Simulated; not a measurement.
# SiF4, PBE: a self-consistent calculation at fixed positions

Program: an electronic-structure code (development build), plane waves with its own PAW datasets. The cell is strained, with displaced atoms. It was generated, and needn't be a real material.

## Input

Lengths are in Å, energies in eV and positions fractional. Keys for the starting density, mixing and convergence are left out.

```yaml
crystal:
  lattice:
    - [-2.609109, 2.600383, 2.639002]
    - [2.634233, -2.587692, 2.651436]
    - [2.621672, 2.600255, -2.626312]
  atoms:
    - { symbol: Si, position: [0.983511, 0.006197, 0.988657] }
    - { symbol: F, position: [0.34741, 0.345585, 0.345164] }
    - { symbol: F, position: [0.622268, 0.978798, 0.994796] }
    - { symbol: F, position: [0.993472, 0.02206, 0.672881] }
    - { symbol: F, position: [0.005072, 0.686244, 0.020165] }
kpoints:
  mp_grid: { grid: [5, 5, 5], shift: [0.0, 0.0, 0.0] }
magnetization:
  spin_polarized: false
scf:
  occupations: { method: fermi_dirac }
  lower_state_search: "off"
hamiltonian:
  pseudopotentials: { kind: paw }
  xc: pbe
basis:
  ecutwfc: 420
```

## Result

- Free energy: -3873.4412 eV per cell, -774.6882 eV per atom (its zero depends on the PAW datasets)
- Energy extrapolated to zero smearing: -3873.4412 eV per cell
- Valence electrons: 32
- k-points at the start of the run: 63
- Spin: not polarised

Electrons near each atom are the smooth valence density's integral over a sphere (radii in Å: Si 1.40, F 0.96). The spheres may overlap, only waves up to 11 Å⁻¹ are summed, and the values aren't ionic charges.

| Atom | Electrons |
|---|---|
| Si 1 | 8.96 |
| F 2 | 6.79 |
| F 3 | 6.78 |
| F 4 | 6.87 |
| F 5 | 6.84 |

Long-wave Fourier components of the smooth valence density, as its integral over the cell times exp(-iG·r), in electrons:

| h k l | d, Å | Re | Im |
|---|---|---|---|
| 0 1 0 | 3.746 | 7.54 | 0.49 |
| 1 0 0 | 3.718 | 5.55 | -0.56 |
| 1 0 -1 | 3.711 | 6.58 | -0.57 |
| 0 0 1 | 3.705 | 7.13 | -0.14 |
| 0 1 -1 | 3.700 | 6.79 | 0.77 |
| 1 -1 0 | 3.688 | 6.98 | 0.43 |
| 1 1 -1 | 2.645 | -11.5 | -0.78 |
| 1 -1 -1 | 2.628 | -8.14 | -1.34 |
| 1 -1 1 | 2.600 | -11.2 | -0.49 |
| 1 1 0 | 2.163 | -2.01 | 10.4 |
| 0 1 1 | 2.156 | 0.29 | 13.0 |
| 0 2 -1 | 2.153 | -3.62 | -9.24 |
| 2 0 -1 | 2.146 | 0.32 | -11.6 |
| 1 -2 0 | 2.146 | -3.15 | 11.9 |

This state isn't known to be the ground state.
